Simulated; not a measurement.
# S7KP2InZr, a composed functional: a self-consistent calculation at fixed positions

Program: an electronic-structure code (development build), plane waves with its own PAW datasets. The cell is a crystal's, with a point defect. It was generated, and needn't be a real material.

## Input

Lengths are in Å, energies in eV and positions fractional. Keys for the starting density, mixing and convergence are left out.

```yaml
crystal:
  lattice:
    - [4.585267, 5.219735, 0.040055]
    - [4.753793, -5.36767, 0.090604]
    - [0.950249, 0.015109, -6.333492]
  atoms:
    - { symbol: S, position: [0.712311, 0.621402, 0.297699] }
    - { symbol: S, position: [0.366547, 0.29592, 0.703579] }
    - { symbol: S, position: [0.894419, 0.514058, 0.821623] }
    - { symbol: S, position: [0.48786, 0.105439, 0.172341] }
    - { symbol: K, position: [0.918061, 0.091103, 0.492657] }
    - { symbol: P, position: [0.963857, 0.638948, 0.090977] }
    - { symbol: P, position: [0.350539, 0.04271, 0.926723] }
    - { symbol: In, position: [0.502155, 0.4974, 0.994604] }
    - { symbol: S, position: [0.039196, 0.962747, 0.002443] }
    - { symbol: S, position: [0.180465, 0.533799, 0.26088] }
    - { symbol: S, position: [0.481693, 0.826046, 0.743231] }
    - { symbol: Zr, position: [0.2973, 0.816682, 0.383613] }
kpoints:
  mp_grid: { grid: [3, 3, 3], shift: [0.5, 0.5, 0.0] }
magnetization:
  spin_polarized: false
scf:
  occupations: { method: fermi_dirac, width: 0.1119 }
  lower_state_search: "off"
hamiltonian:
  pseudopotentials: { kind: paw }
  xc:
    exchange: { pbe: { weight: 1.0, kappa: 0.982, mu: 0.1411 } }
    correlation: { pbe: { weight: 1.0, beta: 0.0748 } }
total_charge: 2
basis:
  ecutwfc: 420
```

## Result

- Free energy: -18875.8655 eV per cell, -1572.9888 eV per atom (its zero depends on the PAW datasets)
- Energy extrapolated to zero smearing: -18875.7297 eV per cell
- Valence electrons: 84
- k-points at the start of the run: 14
- Spin: not polarised

Electrons near each atom are the smooth valence density's integral over a sphere (radii in Å: S 1.32, K 1.40, P 1.39, In 1.40, Zr 1.40). The spheres may overlap, only waves up to 11 Å⁻¹ are summed, and the values aren't ionic charges.

| Atom | Electrons |
|---|---|
| S 1 | 5.26 |
| S 2 | 5.15 |
| S 3 | 5.23 |
| S 4 | 5.49 |
| K 5 | 7.77 |
| P 6 | 5.07 |
| P 7 | 5.11 |
| In 8 | 11.24 |
| S 9 | 5.24 |
| S 10 | 5.48 |
| S 11 | 5.19 |
| Zr 12 | 9.90 |

Long-wave Fourier components of the smooth valence density, as its integral over the cell times exp(-iG·r), in electrons:

| h k l | d, Å | Re | Im |
|---|---|---|---|
| 0 1 0 | 7.081 | -3.54 | 9.59 |
| 1 0 0 | 6.855 | -9.75 | -10.4 |
| 0 0 1 | 6.346 | 9.04 | -6.70 |
| 1 -1 0 | 5.292 | 1.99 | -6.66 |
| 0 1 1 | 4.972 | -3.87 | -0.48 |
| 1 0 1 | 4.923 | -11.2 | -1.43 |
| 1 1 0 | 4.626 | 8.23 | -5.88 |
| 0 1 -1 | 4.513 | -19.4 | -1.39 |
| 1 0 -1 | 4.429 | -5.37 | 3.37 |
| 1 -1 1 | 4.082 | 8.29 | -6.88 |
| 1 -1 -1 | 4.046 | 10.3 | -18.5 |
| 1 1 1 | 4.003 | 0.05 | -0.53 |
| 0 2 0 | 3.541 | 13.1 | -5.63 |
| 1 1 -1 | 3.519 | -4.31 | 7.44 |

This state isn't known to be the ground state.
